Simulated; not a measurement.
# MgSnNi2, PBE: a self-consistent calculation at fixed positions

Program: an electronic-structure code (development build), plane waves with its own PAW datasets. The cell is strained, with displaced atoms. It was generated, and needn't be a real material.

## Input

Lengths are in Å, energies in eV and positions fractional. Keys for the starting density, mixing and convergence are left out.

```yaml
crystal:
  lattice:
    - [4.4e-05, 3.050367, 3.147104]
    - [3.079224, -0.023848, 3.170997]
    - [3.00912, 3.004155, 0.046256]
  atoms:
    - { symbol: Mg, position: [0.51557, 0.494976, 0.516367] }
    - { symbol: Sn, position: [0.021493, 0.002776, 0.04914] }
    - { symbol: Ni, position: [0.224108, 0.241788, 0.278769] }
    - { symbol: Ni, position: [0.753287, 0.740104, 0.765341] }
kpoints:
  mp_grid: { grid: [5, 5, 5], shift: [0.0, 0.0, 0.0] }
magnetization:
  spin_polarized: false
scf:
  occupations: { method: fermi_dirac }
  lower_state_search: "off"
hamiltonian:
  pseudopotentials: { kind: paw }
  xc: pbe
basis:
  ecutwfc: 420
```

## Result

- Free energy: -19628.2091 eV per cell, -4907.0523 eV per atom (its zero depends on the PAW datasets)
- Energy extrapolated to zero smearing: -19628.1741 eV per cell
- Valence electrons: 60
- k-points at the start of the run: 63
- Spin: not polarised

Electrons near each atom are the smooth valence density's integral over a sphere (radii in Å: Mg 1.40, Sn 1.40, Ni 1.38). The spheres may overlap, only waves up to 11 Å⁻¹ are summed, and the values aren't ionic charges.

| Atom | Electrons |
|---|---|
| Mg 1 | 9.29 |
| Sn 2 | 12.53 |
| Ni 3 | 17.76 |
| Ni 4 | 17.73 |

Long-wave Fourier components of the smooth valence density, as its integral over the cell times exp(-iG·r), in electrons:

| h k l | d, Å | Re | Im |
|---|---|---|---|
| 0 1 0 | 3.593 | 1.54 | -0.41 |
| 1 0 0 | 3.557 | 4.31 | -0.31 |
| 1 1 1 | 3.554 | -0.53 | -2.84 |
| 0 0 1 | 3.485 | -0.04 | -1.85 |
| 1 1 0 | 3.135 | -11.9 | -5.36 |
| 0 1 1 | 3.043 | -12.4 | -0.94 |
| 1 0 1 | 3.038 | -12.9 | -3.16 |
| 1 2 1 | 2.209 | 33.9 | -2.49 |
| 2 1 1 | 2.190 | 32.9 | -3.51 |
| 1 -1 0 | 2.175 | 34.0 | -1.14 |
| 0 1 -1 | 2.174 | 33.4 | 6.81 |
| 1 0 -1 | 2.159 | 33.2 | 5.61 |
| 1 1 2 | 2.126 | 31.5 | -8.76 |
| 1 2 0 | 1.892 | -2.41 | -0.93 |

This state isn't known to be the ground state.
